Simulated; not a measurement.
# Nb4Cr4N4, r2SCAN: a self-consistent calculation at fixed positions

Program: an electronic-structure code (development build), plane waves with its own PAW datasets. The cell is strained, with displaced atoms. It was generated, and needn't be a real material.

## Input

Lengths are in Å, energies in eV and positions fractional. Keys for the starting density, mixing and convergence are left out.

```yaml
crystal:
  lattice:
    - [4.389673, -0.069479, -0.058784]
    - [-0.069479, 4.321422, -0.012673]
    - [-0.101015, -0.021777, 7.33997]
  atoms:
    - { symbol: Nb, position: [0.963782, 0.538472, 0.730678] }
    - { symbol: Nb, position: [0.482416, 0.003561, 0.678849] }
    - { symbol: Nb, position: [0.991495, 0.996439, 0.321492] }
    - { symbol: Nb, position: [0.489868, 0.459923, 0.315167] }
    - { symbol: Cr, position: [0.958906, 0.969547, 0.911289] }
    - { symbol: Cr, position: [0.494535, 0.512714, 0.913051] }
    - { symbol: Cr, position: [0.968798, 0.52723, 0.090095] }
    - { symbol: Cr, position: [0.482525, 0.020026, 0.07911] }
    - { symbol: "N", position: [0.945067, 0.01987, 0.62987] }
    - { symbol: "N", position: [0.491981, 0.565178, 0.64722] }
    - { symbol: "N", position: [0.994446, 0.555546, 0.377762] }
    - { symbol: "N", position: [0.516439, 0.02294, 0.347046] }
kpoints:
  mp_grid: { grid: [4, 4, 3], shift: [0.0, 0.0, 0.0] }
magnetization:
  spin_polarized: false
scf:
  occupations: { method: fermi_dirac }
  lower_state_search: "off"
hamiltonian:
  pseudopotentials: { kind: paw }
  xc: r2scan
basis:
  ecutwfc: 500
```

## Result

- Free energy: -33330.2946 eV per cell, -2777.5246 eV per atom (its zero depends on the PAW datasets)
- Energy extrapolated to zero smearing: -33330.2071 eV per cell
- Valence electrons: 128
- k-points at the start of the run: 26
- Spin: not polarised

Electrons near each atom are the smooth valence density's integral over a sphere (radii in Å: Nb 1.40, Cr 1.40, N 1.02). The spheres may overlap, only waves up to 11 Å⁻¹ are summed, and the values aren't ionic charges.

| Atom | Electrons |
|---|---|
| Nb 1 | 11.80 |
| Nb 2 | 11.80 |
| Nb 3 | 11.75 |
| Nb 4 | 11.73 |
| Cr 5 | 14.14 |
| Cr 6 | 14.12 |
| Cr 7 | 13.93 |
| Cr 8 | 13.95 |
| N 9 | 5.03 |
| N 10 | 5.14 |
| N 11 | 5.03 |
| N 12 | 5.19 |

Long-wave Fourier components of the smooth valence density, as the integral over the cell of the density times exp(-iG·r), in electrons:

| h k l | d, Å | Re | Im |
|---|---|---|---|
| 0 0 1 | 7.338 | 16.7 | 1.39 |
| 1 0 0 | 4.387 | -0.85 | 6.36 |
| 0 1 0 | 4.320 | 0.92 | 5.54 |
| 1 0 -1 | 3.811 | 2.95 | 1.68 |
| 0 1 -1 | 3.733 | 2.37 | 2.81 |
| 1 0 1 | 3.721 | -1.59 | 1.93 |
| 0 1 1 | 3.712 | -8.07 | 1.47 |
| 0 0 2 | 3.669 | -6.41 | 4.44 |
| 1 -1 0 | 3.128 | 1.07 | -7.64 |
| 1 1 0 | 3.030 | -1.34 | 7.33 |
| 1 -1 -1 | 2.893 | 3.10 | -7.64 |
| 1 -1 1 | 2.863 | -5.17 | 1.30 |
| 1 0 -2 | 2.853 | -0.42 | -3.37 |
| 1 1 -1 | 2.824 | -5.10 | -3.13 |

This state isn't known to be the ground state. Spin polarisation was switched off, and a magnetic state may lie much lower.
